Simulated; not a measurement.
# Rh4As12, PBE: a self-consistent calculation at fixed positions

Program: an electronic-structure code (development build), plane waves with its own PAW datasets. The cell is strained, with displaced atoms. It was generated, and needn't be a real material.

## Input

Lengths are in Å, energies in eV and positions fractional. Keys for the starting density, mixing and convergence are left out.

```yaml
crystal:
  lattice:
    - [-4.365291, 4.437326, 4.30722]
    - [4.39797, -4.385617, 4.288191]
    - [4.306204, 4.32653, -4.255512]
  atoms:
    - { symbol: Rh, position: [0.452767, 0.468119, 0.496822] }
    - { symbol: Rh, position: [0.029522, 0.070341, 0.523195] }
    - { symbol: Rh, position: [0.46327, 0.019655, 0.995222] }
    - { symbol: Rh, position: [0.990892, 0.507342, 0.987871] }
    - { symbol: As, position: [0.547776, 0.193043, 0.407008] }
    - { symbol: As, position: [0.767122, 0.080752, 0.591461] }
    - { symbol: As, position: [0.489417, 0.829161, 0.633475] }
    - { symbol: As, position: [0.17105, 0.801752, 0.351462] }
    - { symbol: As, position: [0.351129, 0.452932, 0.111263] }
    - { symbol: As, position: [0.654739, 0.794926, 0.184612] }
    - { symbol: As, position: [0.637496, 0.505063, 0.8311] }
    - { symbol: As, position: [0.340433, 0.177784, 0.852926] }
    - { symbol: As, position: [0.109484, 0.31096, 0.459254] }
    - { symbol: As, position: [0.172521, 0.647259, 0.804875] }
    - { symbol: As, position: [0.830895, 0.621885, 0.471093] }
    - { symbol: As, position: [0.877313, 0.381076, 0.239014] }
kpoints:
  mp_grid: { grid: [3, 3, 3], shift: [0.0, 0.0, 0.5] }
magnetization:
  spin_polarized: false
scf:
  occupations: { method: fermi_dirac }
  lower_state_search: "off"
hamiltonian:
  pseudopotentials: { kind: paw }
  xc: pbe
basis:
  ecutwfc: 420
```

## Result

- Free energy: -83883.1788 eV per cell, -5242.6987 eV per atom (its zero depends on the PAW datasets)
- Energy extrapolated to zero smearing: -83883.0892 eV per cell
- Valence electrons: 248
- k-points at the start of the run: 14
- Spin: not polarised

Electrons near each atom are the smooth valence density's integral over a sphere (radii in Å: Rh 1.40, As 1.40). The spheres may overlap, only waves up to 11 Å⁻¹ are summed, and the values aren't ionic charges.

| Atom | Electrons |
|---|---|
| Rh 1 | 16.62 |
| Rh 2 | 17.07 |
| Rh 3 | 16.53 |
| Rh 4 | 16.28 |
| As 5 | 14.11 |
| As 6 | 14.36 |
| As 7 | 14.06 |
| As 8 | 14.01 |
| As 9 | 14.10 |
| As 10 | 13.95 |
| As 11 | 14.08 |
| As 12 | 14.68 |
| As 13 | 15.12 |
| As 14 | 14.02 |
| As 15 | 14.02 |
| As 16 | 14.27 |

Long-wave Fourier components of the smooth valence density, as the integral over the cell of the density times exp(-iG·r), in electrons:

| h k l | d, Å | Re | Im |
|---|---|---|---|
| 1 -1 0 | 6.218 | -13.2 | 0.28 |
| 1 0 0 | 6.173 | -16.2 | -5.42 |
| 0 1 0 | 6.139 | -23.3 | -9.41 |
| 0 0 1 | 6.134 | -29.6 | -2.48 |
| 0 1 -1 | 6.099 | -16.5 | 0.06 |
| 1 0 -1 | 6.092 | -26.7 | -1.74 |
| 1 -1 1 | 4.381 | -24.6 | -12.4 |
| 1 -1 -1 | 4.352 | -27.9 | -15.9 |
| 1 1 -1 | 4.297 | -39.0 | -2.92 |
| 2 -1 0 | 3.588 | -18.8 | 4.96 |
| 1 -2 1 | 3.568 | -10.3 | -13.3 |
| 1 -2 0 | 3.568 | -10.4 | 23.0 |
| 1 0 1 | 3.565 | -5.34 | -22.8 |
| 2 -1 -1 | 3.564 | -12.1 | 0.91 |

This state isn't known to be the ground state.
